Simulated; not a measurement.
# PICa2, r2SCAN: a self-consistent calculation at fixed positions

Program: an electronic-structure code (development build), plane waves with its own PAW datasets. The cell is a known structure type with other elements put in, then strained and with its atoms displaced. It was generated, and needn't be a real material.

## Input

Lengths are in Å, energies in eV and positions fractional. Keys for the starting density, mixing and convergence are left out.

```yaml
crystal:
  lattice:
    - [2.13536, 3.67361, 0.011955]
    - [-2.137787, 3.675011, -0.005796]
    - [-2.106982, 1.231476, 7.197753]
  atoms:
    - { symbol: P, position: [0.489512, 0.007156, 0.533104] }
    - { symbol: I, position: [0.106751, 0.965441, 0.978835] }
    - { symbol: Ca, position: [0.175905, 0.582105, 0.678274] }
    - { symbol: Ca, position: [0.821765, 0.445502, 0.325303] }
kpoints:
  mp_grid: { grid: [5, 5, 3], shift: [0.0, 0.5, 0.5] }
magnetization:
  spin_polarized: false
scf:
  occupations: { method: fermi_dirac }
  lower_state_search: "off"
hamiltonian:
  pseudopotentials: { kind: paw }
  xc: r2scan
basis:
  ecutwfc: 500
```

## Result

- Free energy: -11936.4107 eV per cell, -2984.1027 eV per atom (its zero depends on the PAW datasets)
- Energy extrapolated to zero smearing: -11936.4107 eV per cell
- Valence electrons: 42
- k-points at the start of the run: 38
- Spin: not polarised

Electrons near each atom are the smooth valence density's integral over a sphere (radii in Å: P 1.39, I 1.40, Ca 1.40). The spheres may overlap, only waves up to 11 Å⁻¹ are summed, and the values aren't ionic charges.

| Atom | Electrons |
|---|---|
| P 1 | 4.70 |
| I 2 | 15.18 |
| Ca 3 | 8.60 |
| Ca 4 | 8.42 |

Long-wave Fourier components of the smooth valence density, as the integral over the cell of the density times exp(-iG·r), in electrons:

| h k l | d, Å | Re | Im |
|---|---|---|---|
| 0 0 1 | 7.205 | 3.09 | 3.09 |
| 1 0 0 | 3.645 | 12.2 | -7.50 |
| 0 1 1 | 3.638 | 8.80 | 4.65 |
| 1 1 0 | 3.621 | 7.44 | -5.12 |
| 0 0 2 | 3.603 | 6.09 | 2.15 |
| 0 1 0 | 3.503 | 2.37 | 3.36 |
| 1 0 -1 | 3.486 | -2.15 | -7.81 |
| 1 1 1 | 3.481 | 2.33 | -3.08 |
| 1 0 1 | 3.060 | 17.7 | -5.51 |
| 0 1 2 | 3.041 | 20.8 | 2.79 |
| 1 1 -1 | 3.036 | 20.7 | -5.92 |
| 0 1 -1 | 2.818 | 16.3 | -0.02 |
| 1 1 2 | 2.802 | 16.5 | -2.12 |
| 1 0 -2 | 2.797 | 9.02 | -8.22 |

This state isn't known to be the ground state.
